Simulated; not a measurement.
# Ge2Zn2Na4, r2SCAN: a self-consistent calculation at fixed positions

Program: an electronic-structure code (development build), plane waves with its own PAW datasets. The cell is strained, with displaced atoms. It was generated, and needn't be a real material.

## Input

Lengths are in Å, energies in eV and positions fractional. Keys for the starting density, mixing and convergence are left out.

```yaml
crystal:
  lattice:
    - [4.608818, 3.724005, 0.030618]
    - [4.575478, -3.682702, 0.096097]
    - [-0.075821, 0.048539, -5.360484]
  atoms:
    - { symbol: Ge, position: [0.732897, 0.238941, 0.789] }
    - { symbol: Ge, position: [0.253299, 0.817984, 0.252834] }
    - { symbol: Zn, position: [0.47651, 0.512513, 0.013054] }
    - { symbol: Zn, position: [0.486019, 0.519555, 0.538906] }
    - { symbol: Na, position: [0.327743, 0.031292, 0.747761] }
    - { symbol: Na, position: [0.672964, 0.969762, 0.244445] }
    - { symbol: Na, position: [0.029117, 0.310448, 0.253149] }
    - { symbol: Na, position: [0.98658, 0.674063, 0.748695] }
kpoints:
  mp_grid: { grid: [3, 3, 4], shift: [0.0, 0.5, 0.5] }
magnetization:
  spin_polarized: false
scf:
  occupations: { method: gaussian, width: 0.1987 }
  lower_state_search: "off"
hamiltonian:
  pseudopotentials: { kind: paw }
  xc: r2scan
basis:
  ecutwfc: 500
```

## Result

- Free energy: -21212.7809 eV per cell, -2651.5976 eV per atom (its zero depends on the PAW datasets)
- Energy extrapolated to zero smearing: -21212.7799 eV per cell
- Valence electrons: 88
- k-points at the start of the run: 18
- Spin: not polarised

Electrons near each atom are the smooth valence density's integral over a sphere (radii in Å: Ge 1.40, Zn 1.40, Na 1.40). The spheres may overlap, only waves up to 11 Å⁻¹ are summed, and the values aren't ionic charges.

| Atom | Electrons |
|---|---|
| Ge 1 | 13.02 |
| Ge 2 | 12.99 |
| Zn 3 | 11.45 |
| Zn 4 | 11.30 |
| Na 5 | 8.29 |
| Na 6 | 8.26 |
| Na 7 | 8.23 |
| Na 8 | 8.25 |

Long-wave Fourier components of the smooth valence density, as its integral over the cell times exp(-iG·r), in electrons:

| h k l | d, Å | Re | Im |
|---|---|---|---|
| 1 0 0 | 5.791 | -14.5 | -3.36 |
| 0 1 0 | 5.738 | -6.09 | 0.69 |
| 0 0 1 | 5.358 | 3.01 | 1.31 |
| 1 1 0 | 4.591 | 24.8 | -2.63 |
| 0 1 -1 | 3.979 | -10.4 | 2.95 |
| 1 0 -1 | 3.940 | 10.2 | 5.08 |
| 1 0 1 | 3.926 | -11.7 | 0.24 |
| 0 1 1 | 3.856 | 10.2 | -9.14 |
| 1 -1 0 | 3.703 | -11.1 | -0.30 |
| 1 1 -1 | 3.535 | 9.85 | -0.18 |
| 1 1 1 | 3.439 | -4.61 | 3.76 |
| 1 -1 1 | 3.072 | 19.9 | -0.01 |
| 1 -1 -1 | 3.021 | -23.8 | 0.77 |
| 2 0 0 | 2.895 | 2.56 | 1.01 |

This state isn't known to be the ground state.
